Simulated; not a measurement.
# Ga8Sc4, PBE: a self-consistent calculation at fixed positions

Program: an electronic-structure code (development build), plane waves with its own PAW datasets. The cell is strained, with displaced atoms. It was generated, and needn't be a real material.

## Input

Lengths are in Å, energies in eV and positions fractional. Keys for the starting density, mixing and convergence are left out.

```yaml
crystal:
  lattice:
    - [-0.008376, 8.35771, 0.017694]
    - [6.628539, -2.096229, 0.017762]
    - [-0.014141, -0.009158, -4.265863]
  atoms:
    - { symbol: Ga, position: [0.100632, 0.403085, 0.468005] }
    - { symbol: Ga, position: [0.578853, 0.419177, 0.497058] }
    - { symbol: Ga, position: [0.404089, 0.598634, 0.479108] }
    - { symbol: Ga, position: [0.899031, 0.584384, 0.468151] }
    - { symbol: Sc, position: [0.168422, 0.719323, 0.959084] }
    - { symbol: Sc, position: [0.65911, 0.718495, 0.02018] }
    - { symbol: Sc, position: [0.312882, 0.293691, 0.981056] }
    - { symbol: Sc, position: [0.828202, 0.253232, 0.013552] }
    - { symbol: Ga, position: [0.225609, 0.014157, 0.492412] }
    - { symbol: Ga, position: [0.735354, 0.983759, 0.534868] }
    - { symbol: Ga, position: [0.006458, 0.01447, 0.989527] }
    - { symbol: Ga, position: [0.484271, 0.00164, 0.953897] }
kpoints:
  mp_grid: { grid: [3, 3, 4], shift: [0.5, 0.5, 0.5] }
magnetization:
  spin_polarized: false
scf:
  occupations: { method: fermi_dirac }
  lower_state_search: "off"
hamiltonian:
  pseudopotentials: { kind: paw }
  xc: pbe
basis:
  ecutwfc: 420
```

## Result

- Free energy: -38811.6669 eV per cell, -3234.3056 eV per atom (its zero depends on the PAW datasets)
- Energy extrapolated to zero smearing: -38811.5635 eV per cell
- Valence electrons: 148
- k-points at the start of the run: 18
- Spin: not polarised

Electrons near each atom are the smooth valence density's integral over a sphere (radii in Å: Ga 1.40, Sc 1.40). The spheres may overlap, only waves up to 11 Å⁻¹ are summed, and the values aren't ionic charges.

| Atom | Electrons |
|---|---|
| Ga 1 | 12.16 |
| Ga 2 | 12.21 |
| Ga 3 | 12.31 |
| Ga 4 | 12.07 |
| Sc 5 | 9.52 |
| Sc 6 | 9.55 |
| Sc 7 | 9.56 |
| Sc 8 | 9.55 |
| Ga 9 | 11.96 |
| Ga 10 | 12.00 |
| Ga 11 | 12.07 |
| Ga 12 | 11.97 |

Long-wave Fourier components of the smooth valence density, as its integral over the cell times exp(-iG·r), in electrons:

| h k l | d, Å | Re | Im |
|---|---|---|---|
| 1 0 0 | 7.966 | 0.04 | -3.42 |
| 0 1 0 | 6.626 | 0.81 | -0.72 |
| 1 -1 0 | 6.078 | 5.66 | 4.74 |
| 1 1 0 | 4.472 | -0.29 | -2.78 |
| 0 0 1 | 4.266 | -10.4 | 1.01 |
| 2 -1 0 | 3.988 | -14.4 | -3.91 |
| 2 0 0 | 3.983 | -0.93 | -4.51 |
| 1 0 -1 | 3.770 | 0.36 | 2.97 |
| 1 0 1 | 3.751 | 2.04 | -4.38 |
| 0 1 -1 | 3.598 | 28.6 | -10.9 |
| 0 1 1 | 3.576 | 27.8 | 7.71 |
| 1 -1 1 | 3.494 | -2.83 | -1.46 |
| 1 -1 -1 | 3.489 | -3.02 | 3.62 |
| 1 -2 0 | 3.452 | -1.50 | 2.06 |

This state isn't known to be the ground state.
